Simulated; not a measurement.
# As2Mn2K2, a composed functional: a self-consistent calculation at fixed positions

Program: an electronic-structure code (development build), plane waves with its own PAW datasets. The cell is a known structure type with other elements put in, at an estimated volume. It was generated, and needn't be a real material.

## Input

Lengths are in Å, energies in eV and positions fractional. Keys for the starting density, mixing and convergence are left out.

```yaml
crystal:
  lattice:
    - [4.642556, 0.0, 0.0]
    - [0.0, 4.642556, 0.0]
    - [0.0, 0.0, 7.811547]
  atoms:
    - { symbol: As, position: [0.0, 0.5, 0.213] }
    - { symbol: As, position: [0.5, 0.0, 0.787] }
    - { symbol: Mn, position: [0.0, 0.0, 0.0] }
    - { symbol: Mn, position: [0.5, 0.5, 0.0] }
    - { symbol: K, position: [0.0, 0.5, 0.64] }
    - { symbol: K, position: [0.5, 0.0, 0.36] }
kpoints:
  mp_grid: { grid: [2, 2, 1], shift: [0, 0, 0] }
magnetization:
  spin_polarized: false
scf:
  occupations: { method: fermi_dirac }
hamiltonian:
  pseudopotentials: { kind: paw }
  xc:
    exchange: hjs_pbesol
    correlation: pbesol
    exx: { coeff: 0.265, omega: 0.172 }
basis:
  ecutwfc: 420
```

## Result

The hybrid ran on the mesh above. Its free energy and density were then corrected to a 4×4×3 mesh, by adding the change that a PBEsol run showed between the two meshes.

- Free energy: -20448.8199 eV per cell, -3408.1367 eV per atom (its zero depends on the PAW datasets)
- Valence electrons: 78
- k-points at the start of the run: 3
- Spin: not polarised

Electrons near each atom are the smooth valence density's integral over a sphere (radii in Å: As 1.40, Mn 1.40, K 1.40). The spheres may overlap, only waves up to 11 Å⁻¹ are summed, and the values aren't ionic charges.

| Atom | Electrons |
|---|---|
| As 1 | 13.88 |
| As 2 | 13.88 |
| Mn 3 | 13.82 |
| Mn 4 | 13.82 |
| K 5 | 7.83 |
| K 6 | 7.83 |

Long-wave Fourier components of the smooth valence density, as its integral over the cell times exp(-iG·r), in electrons:

| h k l | d, Å | Re | Im |
|---|---|---|---|
| 0 0 1 | 7.811 | 24.5 | 0.00 |
| 0 1 1 | 3.991 | 0.00 | 13.4 |
| 0 1 -1 | 3.991 | 0.00 | -13.4 |
| 1 0 1 | 3.991 | 0.00 | -13.4 |
| 1 0 -1 | 3.991 | 0.00 | 13.4 |
| 0 0 2 | 3.906 | 0.23 | 0.00 |
| 1 1 0 | 3.283 | -10.6 | 0.00 |
| 1 -1 0 | 3.283 | -10.6 | 0.00 |
| 1 1 1 | 3.026 | 22.7 | 0.00 |
| 1 1 -1 | 3.026 | 22.7 | 0.00 |
| 1 -1 1 | 3.026 | 22.7 | 0.00 |
| 1 -1 -1 | 3.026 | 22.7 | 0.00 |
| 0 1 2 | 2.989 | 0.00 | 18.7 |
| 0 1 -2 | 2.989 | 0.00 | -18.7 |

A later search on this cell and these settings reached a state 171 meV per atom lower, so the state above isn't the ground state.
